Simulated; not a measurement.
# TiSn, PBE: a self-consistent calculation at fixed positions

Program: an electronic-structure code (development build), plane waves with its own PAW datasets. The cell is a known structure type with other elements put in, then strained and with its atoms displaced. It was generated, and needn't be a real material.

## Input

Lengths are in Å, energies in eV and positions fractional. Keys for the starting density, mixing and convergence are left out.

```yaml
crystal:
  lattice:
    - [-0.04404, 3.774344, -0.031623]
    - [3.814889, -0.04404, -0.030483]
    - [1.909351, 1.889974, -3.019493]
  atoms:
    - { symbol: Ti, position: [0.406981, 0.397159, 0.212773] }
    - { symbol: Sn, position: [0.954885, 0.979575, 0.020536] }
kpoints:
  mp_grid: { grid: [6, 6, 6], shift: [0.5, 0.0, 0.0] }
magnetization:
  spin_polarized: false
scf:
  occupations: { method: fermi_dirac }
  lower_state_search: "off"
hamiltonian:
  pseudopotentials: { kind: paw }
  xc: pbe
basis:
  ecutwfc: 420
```

## Result

- Free energy: -8522.9245 eV per cell, -4261.4622 eV per atom (its zero depends on the PAW datasets)
- Energy extrapolated to zero smearing: -8522.9119 eV per cell
- Valence electrons: 26
- k-points at the start of the run: 108
- Spin: not polarised

Electrons near each atom are the smooth valence density's integral over a sphere (radii in Å: Ti 1.40, Sn 1.40). The spheres may overlap, only waves up to 11 Å⁻¹ are summed, and the values aren't ionic charges.

| Atom | Electrons |
|---|---|
| Ti 1 | 10.98 |
| Sn 2 | 12.64 |

Long-wave Fourier components of the smooth valence density, as its integral over the cell times exp(-iG·r), in electrons:

| h k l | d, Å | Re | Im |
|---|---|---|---|
| 0 1 1 | 3.239 | 2.80 | 4.93 |
| 1 0 1 | 3.215 | 3.00 | 6.63 |
| 0 1 0 | 3.191 | 2.47 | -3.50 |
| 1 0 0 | 3.166 | 1.91 | -1.78 |
| 0 0 1 | 2.988 | 9.71 | -8.09 |
| 1 -1 0 | 2.714 | 14.0 | 0.74 |
| 1 1 1 | 2.651 | 13.4 | 1.33 |
| 1 -1 1 | 2.010 | 6.04 | -4.69 |
| 1 -1 -1 | 2.008 | 6.40 | 6.12 |
| 1 1 2 | 2.006 | 5.75 | -4.03 |
| 1 1 0 | 1.961 | 6.15 | 6.45 |
| 0 2 1 | 1.907 | 9.36 | 0.41 |
| 2 0 1 | 1.887 | 8.76 | 1.27 |
| 0 1 2 | 1.778 | 6.12 | 3.21 |

This state isn't known to be the ground state.
